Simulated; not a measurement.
# HN, PBE: a self-consistent calculation at fixed positions

Program: an electronic-structure code (development build), plane waves with its own PAW datasets. The system is an isolated atom, molecule or cluster in a periodic box.

## Input

Lengths are in Å, energies in eV and positions fractional. Keys for the starting density, mixing and convergence are left out.

```yaml
crystal:
  lattice:
    - [10.930417, 0.0, 0.0]
    - [0.0, 9.608422, 0.0]
    - [0.0, 0.0, 9.730428]
  atoms:
    - { symbol: H, position: [0.541333287, 0.487995132, 0.478443782], spin: 1.0 }
    - { symbol: "N", position: [0.458666713, 0.512004868, 0.521556218], spin: 1.0 }
kpoints:
  mp_grid: { grid: [1, 1, 1], shift: [0.0, 0.0, 0.0] }
magnetization:
  spin_polarized: true
scf:
  occupations: { method: fermi_dirac }
hamiltonian:
  pseudopotentials: { kind: paw }
  xc: pbe
basis:
  ecutwfc: 420
```

## Result

- Free energy: -396.1593 eV per cell, -198.0797 eV per atom (its zero depends on the PAW datasets)
- Energy extrapolated to zero smearing: -396.1593 eV per cell
- Valence electrons: 6
- k-points at the start of the run: 1
- Spin: collinear
- Total spin moment of the cell: about 2.0 μB

Electrons near each atom are the smooth valence density's integral over a sphere (radii in Å: H 0.66, N 1.02). The spheres may overlap, only waves up to 11 Å⁻¹ are summed, and the values aren't ionic charges. The spin moments are the program's own, from other spheres that don't overlap.

| Atom | Electrons | Spin moment, μB |
|---|---|---|
| H 1 | 0.97 | -0.01 |
| N 2 | 4.49 | 0.49 |

Long-wave Fourier components of the smooth valence density, as its integral over the cell times exp(-iG·r), in electrons:

| h k l | d, Å | Re | Im |
|---|---|---|---|
| 1 0 0 | 10.930 | -5.57 | -1.13 |
| 0 0 1 | 9.730 | -5.67 | 0.59 |
| 0 1 0 | 9.608 | -5.70 | 0.33 |
| 1 0 1 | 7.268 | 5.48 | 0.52 |
| 1 0 -1 | 7.268 | 5.07 | 1.61 |
| 1 1 0 | 7.217 | 5.42 | 0.77 |
| 1 -1 0 | 7.217 | 5.19 | 1.38 |
| 0 1 1 | 6.837 | 5.34 | -0.87 |
| 0 1 -1 | 6.837 | 5.46 | 0.25 |
| 1 1 1 | 5.796 | -5.28 | -0.20 |
| 1 1 -1 | 5.796 | -5.00 | -1.25 |
| 1 -1 1 | 5.796 | -5.17 | -0.79 |
| 1 -1 -1 | 5.796 | -4.66 | -1.80 |
| 2 0 0 | 5.465 | 4.46 | 1.93 |

This state isn't known to be the ground state.
